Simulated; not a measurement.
# Ca16O16, LDA +U: a self-consistent calculation at fixed positions

Program: an electronic-structure code (development build), plane waves with its own PAW datasets. The cell is a crystal's, with a point defect. It was generated, and needn't be a real material.

## Input

Lengths are in Å, energies in eV and positions fractional. Keys for the starting density, mixing and convergence are left out.

```yaml
crystal:
  lattice:
    - [-4.8275488, 4.8275488, 4.8275488]
    - [4.8275488, -4.8275488, 4.8275488]
    - [4.8275488, 4.8275488, -4.8275488]
  atoms:
    - { symbol: Ca, position: [0.990666758, 0.990666758, 0.0] }
    - { symbol: Ca, position: [0.990666758, 0.25, 0.740666758] }
    - { symbol: Ca, position: [0.0, 0.5, 0.5] }
    - { symbol: Ca, position: [0.0, 0.75, 0.25] }
    - { symbol: Ca, position: [0.25, 0.990666758, 0.740666758] }
    - { symbol: Ca, position: [0.25, 0.25, 0.5] }
    - { symbol: Ca, position: [0.25, 0.509333242, 0.259333242] }
    - { symbol: Ca, position: [0.25, 0.75, 0.0] }
    - { symbol: Ca, position: [0.5, 0.0, 0.5] }
    - { symbol: Ca, position: [0.509333242, 0.25, 0.259333242] }
    - { symbol: Ca, position: [0.509333242, 0.509333242, 0.0] }
    - { symbol: Ca, position: [0.5, 0.75, 0.75] }
    - { symbol: Ca, position: [0.75, 0.0, 0.25] }
    - { symbol: Ca, position: [0.75, 0.25, 0.0] }
    - { symbol: Ca, position: [0.75, 0.5, 0.75] }
    - { symbol: Ca, position: [0.75, 0.75, 0.5] }
    - { symbol: O, position: [0.5, 0.5, 0.5] }
    - { symbol: O, position: [0.5, 0.75, 0.25] }
    - { symbol: O, position: [0.5, 0.0, 0.0] }
    - { symbol: O, position: [0.5, 0.25, 0.75] }
    - { symbol: O, position: [0.75, 0.5, 0.25] }
    - { symbol: O, position: [0.75, 0.75, 0.0] }
    - { symbol: O, position: [0.75, 0.0, 0.75] }
    - { symbol: O, position: [0.75, 0.25, 0.5] }
    - { symbol: O, position: [0.0, 0.5, 0.0] }
    - { symbol: O, position: [0.0, 0.75, 0.75] }
    - { symbol: O, position: [0.0, 0.0, 0.5] }
    - { symbol: O, position: [0.0, 0.25, 0.25] }
    - { symbol: O, position: [0.25, 0.5, 0.75] }
    - { symbol: O, position: [0.25, 0.75, 0.5] }
    - { symbol: O, position: [0.25, 0.0, 0.25] }
    - { symbol: O, position: [0.25, 0.25, 0.0] }
kpoints:
  mp_grid: { grid: [3, 3, 3], shift: [0.0, 0.0, 0.0] }
magnetization:
  spin_polarized: true
  initial_magnetization: 1.0
scf:
  occupations: { method: fermi_dirac }
hamiltonian:
  pseudopotentials: { kind: paw }
  xc: lda
  hubbard:
    projectors: all-electron-ortho-atomic
    sites: [{ species: O, l: p, u_eff: 7.97 }]
basis:
  ecutwfc: 420
total_charge: 1
```

## Result

- Free energy: -37282.4833 eV per cell, -1165.0776 eV per atom (its zero depends on the PAW datasets)
- Energy extrapolated to zero smearing: -37282.4833 eV per cell
- Valence electrons: 255
- k-points at the start of the run: 14 (the crystal's symmetry wasn't imposed)
- Spin: collinear

Electrons near each atom are the smooth valence density's integral over a sphere (radii in Å: Ca 1.40, O 0.95). The spheres may overlap, only waves up to 11 Å⁻¹ are summed, and the values aren't ionic charges. The spin moments are the program's own, from other spheres that don't overlap.

| Atom | Electrons | Spin moment, μB |
|---|---|---|
| Ca 1 | 8.58 | 0.00 |
| Ca 2 | 8.58 | 0.00 |
| Ca 3 | 8.58 | 0.00 |
| Ca 4 | 8.58 | 0.00 |
| Ca 5 | 8.58 | 0.00 |
| Ca 6 | 8.58 | 0.00 |
| Ca 7 | 8.58 | 0.00 |
| Ca 8 | 8.58 | 0.00 |
| Ca 9 | 8.58 | 0.00 |
| Ca 10 | 8.58 | 0.00 |
| Ca 11 | 8.58 | 0.00 |
| Ca 12 | 8.58 | 0.00 |
| Ca 13 | 8.58 | 0.00 |
| Ca 14 | 8.58 | 0.00 |
| Ca 15 | 8.58 | 0.00 |
| Ca 16 | 8.58 | 0.00 |
| O 17 | 5.72 | 0.01 |
| O 18 | 5.72 | 0.00 |
| O 19 | 5.72 | 0.00 |
| O 20 | 5.72 | 0.00 |
| O 21 | 5.72 | 0.00 |
| O 22 | 5.74 | 0.00 |
| O 23 | 5.72 | 0.00 |
| O 24 | 5.74 | 0.00 |
| O 25 | 5.72 | 0.00 |
| O 26 | 5.72 | 0.00 |
| O 27 | 5.72 | 0.01 |
| O 28 | 5.72 | 0.00 |
| O 29 | 5.72 | 0.00 |
| O 30 | 5.74 | 0.00 |
| O 31 | 5.72 | 0.00 |
| O 32 | 5.45 | 0.88 |

Long-wave Fourier components of the smooth valence density, as its integral over the cell times exp(-iG·r), in electrons:

| h k l | d, Å | Re | Im |
|---|---|---|---|
| 0 0 1 | 6.827 | -2.26 | 0.00 |
| 0 1 0 | 6.827 | 0.00 | 2.31 |
| 0 1 -1 | 6.827 | 0.00 | 2.31 |
| 1 0 0 | 6.827 | 0.00 | 2.31 |
| 1 0 -1 | 6.827 | 0.00 | 2.31 |
| 1 -1 0 | 6.827 | -2.32 | 0.00 |
| 1 1 -1 | 4.827 | 0.41 | 0.00 |
| 1 -1 1 | 4.827 | -0.33 | 0.00 |
| 1 -1 -1 | 4.827 | -0.33 | 0.00 |
| 0 2 -1 | 3.942 | 1.90 | 0.00 |
| 1 1 0 | 3.942 | 1.83 | 0.00 |
| 1 1 -2 | 3.942 | 1.83 | 0.00 |
| 2 0 -1 | 3.942 | 1.90 | 0.00 |
| 0 1 1 | 3.942 | 0.00 | 1.77 |

This state isn't known to be the ground state.
